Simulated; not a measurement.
# Pd4B2, a composed functional: a self-consistent calculation at fixed positions

Program: an electronic-structure code (development build), plane waves with its own PAW datasets. The cell is strained, with displaced atoms. It was generated, and needn't be a real material.

## Input

Lengths are in Å, energies in eV and positions fractional. Keys for the starting density, mixing and convergence are left out.

```yaml
crystal:
  lattice:
    - [4.54268, -0.012342, -0.071054]
    - [-0.013487, 5.072495, -0.037835]
    - [-0.047093, -0.022947, 3.033429]
  atoms:
    - { symbol: Pd, position: [0.235425, 0.343784, 0.992743] }
    - { symbol: Pd, position: [0.75035, 0.668044, 0.983268] }
    - { symbol: Pd, position: [0.745599, 0.136804, 0.501898] }
    - { symbol: Pd, position: [0.251066, 0.841822, 0.560982] }
    - { symbol: B, position: [0.963406, 0.018522, 0.015327] }
    - { symbol: B, position: [0.522761, 0.474545, 0.493281] }
kpoints:
  mp_grid: { grid: [3, 2, 4], shift: [0, 0, 0] }
magnetization:
  spin_polarized: false
scf:
  occupations: { method: fermi_dirac }
hamiltonian:
  pseudopotentials: { kind: paw }
  xc:
    exchange: pbe
    correlation: pbe
    exx: { coeff: 0.269, omega: 0.124 }
basis:
  ecutwfc: 420
```

## Result

The hybrid ran on the mesh above. Its free energy and density were then corrected to a 4×4×6 mesh, by adding the change that a PBE run showed between the two meshes.

- Free energy: -28215.3002 eV per cell, -4702.5500 eV per atom (its zero depends on the PAW datasets)
- Valence electrons: 78
- k-points at the start of the run: 14
- Spin: not polarised

Electrons near each atom are the smooth valence density's integral over a sphere (radii in Å: Pd 1.40, B 1.15). The spheres may overlap, only waves up to 11 Å⁻¹ are summed, and the values aren't ionic charges.

| Atom | Electrons |
|---|---|
| Pd 1 | 17.72 |
| Pd 2 | 17.82 |
| Pd 3 | 18.05 |
| Pd 4 | 17.61 |
| B 5 | 3.69 |
| B 6 | 3.31 |

Long-wave Fourier components of the smooth valence density, as its integral over the cell times exp(-iG·r), in electrons:

| h k l | d, Å | Re | Im |
|---|---|---|---|
| 0 1 0 | 5.072 | 2.31 | 1.26 |
| 1 0 0 | 4.541 | 0.86 | 0.76 |
| 1 -1 0 | 3.393 | 3.38 | 2.93 |
| 1 1 0 | 3.374 | 0.89 | 1.54 |
| 0 0 1 | 3.032 | 0.79 | 6.13 |
| 0 1 -1 | 2.620 | -16.9 | -1.15 |
| 0 1 1 | 2.585 | -24.1 | 1.51 |
| 1 0 -1 | 2.559 | 0.07 | -0.59 |
| 0 2 0 | 2.536 | -12.6 | 0.03 |
| 1 0 1 | 2.486 | 5.97 | -0.64 |
| 1 1 -1 | 2.293 | -31.1 | -3.04 |
| 1 -1 -1 | 2.276 | 26.3 | 2.39 |
| 2 0 0 | 2.271 | -33.7 | -1.76 |
| 1 -1 1 | 2.246 | 29.7 | -1.26 |

This state isn't known to be the ground state.
